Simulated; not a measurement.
# H8Ni2Sr4, r2SCAN: a self-consistent calculation at fixed positions

Program: an electronic-structure code (development build), plane waves with its own PAW datasets. The cell is a known structure type with other elements put in, at an estimated volume. It was generated, and needn't be a real material.

## Input

Lengths are in Å, energies in eV and positions fractional. Keys for the starting density, mixing and convergence are left out.

```yaml
crystal:
  lattice:
    - [3.649865, 3.602669, 0.0]
    - [3.649865, -3.602669, 0.0]
    - [0.418004, 0.0, -7.407058]
  atoms:
    - { symbol: H, position: [0.272, 0.272, 0.513] }
    - { symbol: H, position: [0.728, 0.728, 0.487] }
    - { symbol: Ni, position: [0.0, 0.0, 0.0] }
    - { symbol: H, position: [0.253, 0.253, 0.881] }
    - { symbol: H, position: [0.747, 0.747, 0.119] }
    - { symbol: H, position: [0.42, 0.42, 0.284] }
    - { symbol: H, position: [0.58, 0.58, 0.716] }
    - { symbol: H, position: [0.223, 0.777, 0.0] }
    - { symbol: H, position: [0.777, 0.223, 0.0] }
    - { symbol: Ni, position: [0.5, 0.5, 0.5] }
    - { symbol: Sr, position: [0.57, 0.02, 0.755] }
    - { symbol: Sr, position: [0.98, 0.43, 0.245] }
    - { symbol: Sr, position: [0.43, 0.98, 0.245] }
    - { symbol: Sr, position: [0.02, 0.57, 0.755] }
kpoints:
  mp_grid: { grid: [4, 4, 3], shift: [0.0, 0.0, 0.0] }
magnetization:
  spin_polarized: false
scf:
  occupations: { method: tetrahedron }
  lower_state_search: "off"
hamiltonian:
  pseudopotentials: { kind: paw }
  xc: r2scan
basis:
  ecutwfc: 500
```

## Result

- Free energy: -26041.5433 eV per cell, -1860.1102 eV per atom (its zero depends on the PAW datasets)
- Valence electrons: 84
- k-points at the start of the run: 17
- Spin: not polarised

Electrons near each atom are the smooth valence density's integral over a sphere (radii in Å: H 0.66, Ni 1.38, Sr 1.40). The spheres may overlap, only waves up to 11 Å⁻¹ are summed, and the values aren't ionic charges.

| Atom | Electrons |
|---|---|
| H 1 | 0.67 |
| H 2 | 0.67 |
| Ni 3 | 17.85 |
| H 4 | 0.66 |
| H 5 | 0.66 |
| H 6 | 0.69 |
| H 7 | 0.69 |
| H 8 | 0.70 |
| H 9 | 0.70 |
| Ni 10 | 17.85 |
| Sr 11 | 8.11 |
| Sr 12 | 8.11 |
| Sr 13 | 8.11 |
| Sr 14 | 8.11 |

Long-wave Fourier components of the smooth valence density, as its integral over the cell times exp(-iG·r), in electrons:

| h k l | d, Å | Re | Im |
|---|---|---|---|
| 0 0 1 | 7.407 | 2.11 | 0.00 |
| 0 1 0 | 5.124 | -0.34 | 0.00 |
| 1 0 0 | 5.124 | -0.34 | 0.00 |
| 0 1 1 | 4.294 | 28.8 | 0.00 |
| 1 0 1 | 4.294 | 28.8 | 0.00 |
| 0 1 -1 | 4.138 | 34.8 | 0.00 |
| 1 0 -1 | 4.138 | 34.8 | 0.00 |
| 0 0 2 | 3.704 | 8.88 | 0.00 |
| 1 1 0 | 3.644 | 9.88 | 0.00 |
| 1 -1 0 | 3.603 | 11.8 | 0.00 |
| 1 1 1 | 3.345 | -8.72 | 0.00 |
| 1 -1 1 | 3.240 | -2.68 | 0.00 |
| 1 -1 -1 | 3.240 | -2.68 | 0.00 |
| 1 1 -1 | 3.199 | 10.6 | 0.00 |

This state isn't known to be the ground state.
